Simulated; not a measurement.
# Cs2Gd2Hg2P6, PBE: a self-consistent calculation at fixed positions

Program: an electronic-structure code (development build), plane waves with its own PAW datasets. The cell is a known structure type with other elements put in, then strained and with its atoms displaced. It was generated, and needn't be a real material.

## Input

Lengths are in Å, energies in eV and positions fractional. Keys for the starting density, mixing and convergence are left out.

```yaml
crystal:
  lattice:
    - [4.036667, 0.053049, -0.035713]
    - [1.919854, -7.63688, -0.043761]
    - [0.092817, -0.036267, -10.659378]
  atoms:
    - { symbol: Cs, position: [0.771365, 0.525419, 0.768682] }
    - { symbol: Cs, position: [0.230681, 0.441727, 0.239202] }
    - { symbol: Gd, position: [0.008435, 0.993637, 0.999758] }
    - { symbol: Gd, position: [0.975423, 0.001911, 0.522781] }
    - { symbol: Hg, position: [0.485339, 0.073904, 0.760716] }
    - { symbol: Hg, position: [0.483492, 0.938425, 0.245111] }
    - { symbol: P, position: [0.430974, 0.248444, 0.951081] }
    - { symbol: P, position: [0.636662, 0.721786, 0.45493] }
    - { symbol: P, position: [0.624693, 0.70018, 0.022098] }
    - { symbol: P, position: [0.353053, 0.256777, 0.529145] }
    - { symbol: P, position: [0.016244, 0.880255, 0.732564] }
    - { symbol: P, position: [0.874392, 0.143871, 0.252143] }
kpoints:
  mp_grid: { grid: [5, 3, 2], shift: [0.5, 0.5, 0.0] }
magnetization:
  spin_polarized: false
scf:
  occupations: { method: gaussian, width: 0.0381 }
  lower_state_search: "off"
hamiltonian:
  pseudopotentials: { kind: paw }
  xc: pbe
basis:
  ecutwfc: 420
```

## Result

- Free energy: -62153.0644 eV per cell, -5179.4220 eV per atom (its zero depends on the PAW datasets)
- Energy extrapolated to zero smearing: -62153.0510 eV per cell
- Valence electrons: 124
- k-points at the start of the run: 16
- Spin: not polarised

Electrons near each atom are the smooth valence density's integral over a sphere (radii in Å: Cs 1.40, Gd 1.40, Hg 1.40, P 1.39). The spheres may overlap, only waves up to 11 Å⁻¹ are summed, and the values aren't ionic charges.

| Atom | Electrons |
|---|---|
| Cs 1 | 6.73 |
| Cs 2 | 6.73 |
| Gd 3 | 15.83 |
| Gd 4 | 15.99 |
| Hg 5 | 18.81 |
| Hg 6 | 18.62 |
| P 7 | 4.38 |
| P 8 | 4.07 |
| P 9 | 4.11 |
| P 10 | 4.18 |
| P 11 | 4.68 |
| P 12 | 4.40 |

Long-wave Fourier components of the smooth valence density, as its integral over the cell times exp(-iG·r), in electrons:

| h k l | d, Å | Re | Im |
|---|---|---|---|
| 0 0 1 | 10.658 | 2.97 | 2.65 |
| 0 1 0 | 7.661 | 55.3 | -3.03 |
| 0 1 1 | 6.242 | 8.64 | 2.38 |
| 0 1 -1 | 6.200 | -9.05 | -1.81 |
| 0 0 2 | 5.329 | -11.0 | -1.26 |
| 0 1 2 | 4.389 | 3.20 | -0.98 |
| 0 1 -2 | 4.360 | 0.71 | 6.52 |
| 1 0 0 | 3.927 | -6.51 | 0.75 |
| 1 1 0 | 3.877 | -6.54 | 0.73 |
| 0 2 0 | 3.831 | 41.3 | -1.49 |
| 1 0 1 | 3.704 | -7.60 | 0.77 |
| 1 0 -1 | 3.667 | 2.92 | -3.85 |
| 1 1 1 | 3.666 | -8.57 | -0.59 |
| 1 1 -1 | 3.622 | 7.84 | -3.09 |

This state isn't known to be the ground state.
